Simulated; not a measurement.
# Si12Ni4, r2SCAN: a self-consistent calculation at fixed positions

Program: an electronic-structure code (development build), plane waves with its own PAW datasets. The cell is a known structure type with other elements put in, then strained and with its atoms displaced. It was generated, and needn't be a real material.

## Input

Lengths are in Å, energies in eV and positions fractional. Keys for the starting density, mixing and convergence are left out.

```yaml
crystal:
  lattice:
    - [5.981484, -0.003125, -0.023629]
    - [-0.003125, 6.056728, 0.036173]
    - [-0.02438, 0.037323, 6.299497]
  atoms:
    - { symbol: Si, position: [0.167589, 0.144444, 0.262955] }
    - { symbol: Si, position: [0.34753, 0.649093, 0.74763] }
    - { symbol: Si, position: [0.800018, 0.841569, 0.257199] }
    - { symbol: Si, position: [0.638003, 0.340447, 0.753821] }
    - { symbol: Si, position: [0.643186, 0.336231, 0.243267] }
    - { symbol: Si, position: [0.856626, 0.829011, 0.746445] }
    - { symbol: Si, position: [0.334613, 0.674632, 0.249093] }
    - { symbol: Si, position: [0.166289, 0.14726, 0.726064] }
    - { symbol: Si, position: [0.987662, 0.506226, 0.01688] }
    - { symbol: Si, position: [0.011842, 0.532275, 0.461769] }
    - { symbol: Si, position: [0.511707, 0.036366, 0.515099] }
    - { symbol: Si, position: [0.481788, 0.007288, 0.001001] }
    - { symbol: Ni, position: [0.319721, 0.321857, 0.976891] }
    - { symbol: Ni, position: [0.149743, 0.853518, 0.495733] }
    - { symbol: Ni, position: [0.651209, 0.664831, 0.994948] }
    - { symbol: Ni, position: [0.816953, 0.146761, 0.480225] }
kpoints:
  mp_grid: { grid: [3, 3, 3], shift: [0.5, 0.0, 0.0] }
magnetization:
  spin_polarized: false
scf:
  occupations: { method: fermi_dirac }
  lower_state_search: "off"
hamiltonian:
  pseudopotentials: { kind: paw }
  xc: r2scan
basis:
  ecutwfc: 500
```

## Result

- Free energy: -31042.5252 eV per cell, -1940.1578 eV per atom (its zero depends on the PAW datasets)
- Energy extrapolated to zero smearing: -31042.3952 eV per cell
- Valence electrons: 120
- k-points at the start of the run: 14
- Spin: not polarised

Electrons near each atom are the smooth valence density's integral over a sphere (radii in Å: Si 1.40, Ni 1.38). The spheres may overlap, only waves up to 11 Å⁻¹ are summed, and the values aren't ionic charges.

| Atom | Electrons |
|---|---|
| Si 1 | 3.41 |
| Si 2 | 3.33 |
| Si 3 | 3.53 |
| Si 4 | 3.40 |
| Si 5 | 3.49 |
| Si 6 | 3.40 |
| Si 7 | 3.41 |
| Si 8 | 3.57 |
| Si 9 | 3.46 |
| Si 10 | 3.59 |
| Si 11 | 4.01 |
| Si 12 | 3.65 |
| Ni 13 | 18.56 |
| Ni 14 | 18.67 |
| Ni 15 | 18.52 |
| Ni 16 | 18.60 |

Long-wave Fourier components of the smooth valence density, as its integral over the cell times exp(-iG·r), in electrons:

| h k l | d, Å | Re | Im |
|---|---|---|---|
| 0 0 1 | 6.299 | -0.69 | -0.37 |
| 0 1 0 | 6.056 | 4.76 | -0.41 |
| 1 0 0 | 5.981 | -1.36 | -0.28 |
| 0 1 1 | 4.392 | -33.4 | -2.62 |
| 1 0 -1 | 4.354 | -34.8 | 0.27 |
| 0 1 -1 | 4.340 | -34.6 | 1.86 |
| 1 0 1 | 4.321 | -28.0 | -5.26 |
| 1 -1 0 | 4.258 | 15.8 | -1.54 |
| 1 1 0 | 4.254 | 10.9 | 2.24 |
| 1 -1 -1 | 3.550 | 38.2 | -1.81 |
| 1 1 1 | 3.530 | -44.8 | -8.91 |
| 1 1 -1 | 3.521 | -42.5 | -3.08 |
| 1 -1 1 | 3.505 | 41.2 | 7.12 |
| 0 0 2 | 3.150 | 50.1 | 9.03 |

This state isn't known to be the ground state.
